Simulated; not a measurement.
# Cu2Na2Te2, r2SCAN: a self-consistent calculation at fixed positions

Program: an electronic-structure code (development build), plane waves with its own PAW datasets. The cell is strained, with displaced atoms. It was generated, and needn't be a real material.

## Input

Lengths are in Å, energies in eV and positions fractional. Keys for the starting density, mixing and convergence are left out.

```yaml
crystal:
  lattice:
    - [4.442557, -0.039917, 0.042526]
    - [-0.039917, 4.306825, 0.051236]
    - [0.069032, 0.08317, 7.131076]
  atoms:
    - { symbol: Cu, position: [0.733139, 0.219505, 0.491473] }
    - { symbol: Cu, position: [0.261329, 0.721269, 0.483268] }
    - { symbol: Na, position: [0.266919, 0.251677, 0.169222] }
    - { symbol: Na, position: [0.743714, 0.787182, 0.837768] }
    - { symbol: Te, position: [0.219961, 0.253686, 0.713901] }
    - { symbol: Te, position: [0.703548, 0.740329, 0.291871] }
kpoints:
  mp_grid: { grid: [4, 4, 3], shift: [0.5, 0.5, 0.0] }
magnetization:
  spin_polarized: false
scf:
  occupations: { method: fermi_dirac }
  lower_state_search: "off"
hamiltonian:
  pseudopotentials: { kind: paw }
  xc: r2scan
basis:
  ecutwfc: 500
```

## Result

- Free energy: -30232.5404 eV per cell, -5038.7567 eV per atom (its zero depends on the PAW datasets)
- Energy extrapolated to zero smearing: -30232.5404 eV per cell
- Valence electrons: 88
- k-points at the start of the run: 24
- Spin: not polarised

Electrons near each atom are the smooth valence density's integral over a sphere (radii in Å: Cu 1.40, Na 1.40, Te 1.40). The spheres may overlap, only waves up to 11 Å⁻¹ are summed, and the values aren't ionic charges.

| Atom | Electrons |
|---|---|
| Cu 1 | 18.53 |
| Cu 2 | 18.62 |
| Na 3 | 8.29 |
| Na 4 | 8.22 |
| Te 5 | 14.24 |
| Te 6 | 14.35 |

Long-wave Fourier components of the smooth valence density, as the integral over the cell of the density times exp(-iG·r), in electrons:

| h k l | d, Å | Re | Im |
|---|---|---|---|
| 0 0 1 | 7.129 | -34.5 | -2.89 |
| 1 0 0 | 4.441 | -5.29 | -0.33 |
| 0 1 0 | 4.305 | 0.84 | -0.20 |
| 1 0 1 | 3.803 | 10.7 | 5.82 |
| 1 0 -1 | 3.737 | -5.15 | -5.84 |
| 0 1 1 | 3.725 | 11.0 | 1.86 |
| 0 1 -1 | 3.647 | -9.05 | -2.19 |
| 0 0 2 | 3.564 | 4.72 | 5.96 |
| 1 -1 0 | 3.120 | 3.01 | 10.5 |
| 1 1 0 | 3.063 | -2.90 | 3.11 |
| 1 -1 -1 | 2.862 | 31.6 | -7.14 |
| 1 -1 1 | 2.855 | 28.7 | -3.11 |
| 1 1 1 | 2.846 | -31.6 | -6.07 |
| 1 0 2 | 2.807 | -19.0 | -0.84 |

This state isn't known to be the ground state.
